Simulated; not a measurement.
# Sr2RuO4, r2SCAN: a self-consistent calculation at fixed positions

Program: an electronic-structure code (development build), plane waves with its own PAW datasets. The cell is disordered. It was generated, and needn't be a real material.

## Input

Lengths are in Å, energies in eV and positions fractional. Keys for the starting density, mixing and convergence are left out.

```yaml
crystal:
  lattice:
    - [4.827082, 1.102486, 0.191991]
    - [0.769298, 5.120116, -0.256799]
    - [0.667295, 0.478581, 4.012866]
  atoms:
    - { symbol: Sr, position: [0.502202, 0.138866, 0.582806] }
    - { symbol: Sr, position: [0.212573, 0.842853, 0.20105] }
    - { symbol: Ru, position: [0.972091, 0.420737, 0.244249] }
    - { symbol: O, position: [0.46707, 0.374164, 0.062749] }
    - { symbol: O, position: [0.145025, 0.582445, 0.785213] }
    - { symbol: O, position: [0.94244, 0.161427, 0.71428] }
    - { symbol: O, position: [0.624355, 0.648288, 0.613959] }
kpoints:
  mp_grid: { grid: [4, 4, 5], shift: [0.0, 0.5, 0.5] }
magnetization:
  spin_polarized: false
scf:
  occupations: { method: gaussian, width: 0.0569 }
  lower_state_search: "off"
hamiltonian:
  pseudopotentials: { kind: paw }
  xc: r2scan
basis:
  ecutwfc: 500
```

## Result

- Free energy: -15271.5677 eV per cell, -2181.6525 eV per atom (its zero depends on the PAW datasets)
- Energy extrapolated to zero smearing: -15271.5657 eV per cell
- Valence electrons: 60
- k-points at the start of the run: 40
- Spin: not polarised

Electrons near each atom are the smooth valence density's integral over a sphere (radii in Å: Sr 1.40, Ru 1.40, O 0.95). The spheres may overlap, only waves up to 11 Å⁻¹ are summed, and the values aren't ionic charges.

| Atom | Electrons |
|---|---|
| Sr 1 | 8.33 |
| Sr 2 | 8.24 |
| Ru 3 | 14.90 |
| O 4 | 5.56 |
| O 5 | 5.54 |
| O 6 | 5.56 |
| O 7 | 5.54 |

Long-wave Fourier components of the smooth valence density, as the integral over the cell of the density times exp(-iG·r), in electrons:

| h k l | d, Å | Re | Im |
|---|---|---|---|
| 0 1 0 | 4.831 | -11.8 | -7.14 |
| 1 0 0 | 4.521 | 6.36 | -3.97 |
| 1 1 0 | 4.099 | -1.80 | -3.46 |
| 0 0 1 | 3.993 | -2.35 | -2.96 |
| 1 0 1 | 3.352 | -0.49 | -13.4 |
| 1 1 1 | 3.188 | -1.20 | 8.04 |
| 0 1 1 | 3.095 | -5.71 | 5.58 |
| 0 1 -1 | 3.061 | -3.41 | -5.74 |
| 1 -1 0 | 2.839 | -9.57 | 0.50 |
| 1 0 -1 | 2.729 | 5.31 | 0.49 |
| 1 1 -1 | 2.617 | 10.3 | 1.15 |
| 1 2 0 | 2.534 | 9.31 | 3.60 |
| 1 -1 1 | 2.460 | -4.78 | 5.63 |
| 0 2 0 | 2.416 | 1.15 | -0.52 |

This state isn't known to be the ground state.
